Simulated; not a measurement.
# Ge2HoZn2, PBEsol: a self-consistent calculation at fixed positions

Program: an electronic-structure code (development build), plane waves with its own PAW datasets. The cell is a known structure type with other elements put in, at an estimated volume. It was generated, and needn't be a real material.

## Input

Lengths are in Å, energies in eV and positions fractional. Keys for the starting density, mixing and convergence are left out.

```yaml
crystal:
  lattice:
    - [0.0, 4.253861, 0.0]
    - [4.253861, 0.0, 0.0]
    - [2.12693, 2.12693, -5.481519]
  atoms:
    - { symbol: Ge, position: [0.386, 0.386, 0.228] }
    - { symbol: Ge, position: [0.614, 0.614, 0.772] }
    - { symbol: Ho, position: [0.0, 0.0, 0.0] }
    - { symbol: Zn, position: [0.75, 0.25, 0.5] }
    - { symbol: Zn, position: [0.25, 0.75, 0.5] }
kpoints:
  mp_grid: { grid: [5, 5, 4], shift: [0.5, 0.5, 0.5] }
magnetization:
  spin_polarized: false
scf:
  occupations: { method: fermi_dirac }
  lower_state_search: "off"
hamiltonian:
  pseudopotentials: { kind: paw }
  xc: pbesol
basis:
  ecutwfc: 420
```

## Result

- Free energy: -26276.5755 eV per cell, -5255.3151 eV per atom (its zero depends on the PAW datasets)
- Energy extrapolated to zero smearing: -26276.2205 eV per cell
- Valence electrons: 73
- k-points at the start of the run: 30
- Spin: not polarised

Electrons near each atom are the smooth valence density's integral over a sphere (radii in Å: Ge 1.40, Ho 1.40, Zn 1.40). The spheres may overlap, only waves up to 11 Å⁻¹ are summed, and the values aren't ionic charges.

| Atom | Electrons |
|---|---|
| Ge 1 | 13.08 |
| Ge 2 | 13.08 |
| Ho 3 | 18.93 |
| Zn 4 | 11.32 |
| Zn 5 | 11.32 |

Long-wave Fourier components of the smooth valence density, as its integral over the cell times exp(-iG·r), in electrons:

| h k l | d, Å | Re | Im |
|---|---|---|---|
| 0 0 1 | 5.481 | 0.14 | 0.00 |
| 0 1 1 | 3.966 | -0.86 | 0.00 |
| 1 0 1 | 3.966 | -0.86 | 0.00 |
| 0 1 0 | 3.966 | -0.86 | 0.00 |
| 1 0 0 | 3.966 | -0.86 | 0.00 |
| 1 1 1 | 3.008 | 16.0 | 0.00 |
| 1 -1 0 | 3.008 | 16.0 | 0.00 |
| 0 1 2 | 2.772 | 23.0 | 0.00 |
| 0 1 -1 | 2.772 | 23.0 | 0.00 |
| 1 0 2 | 2.772 | 23.0 | 0.00 |
| 1 0 -1 | 2.772 | 23.0 | 0.00 |
| 0 0 2 | 2.741 | 11.0 | 0.00 |
| 1 1 0 | 2.637 | 30.4 | 0.00 |
| 1 1 2 | 2.637 | 30.4 | 0.00 |

This state isn't known to be the ground state.
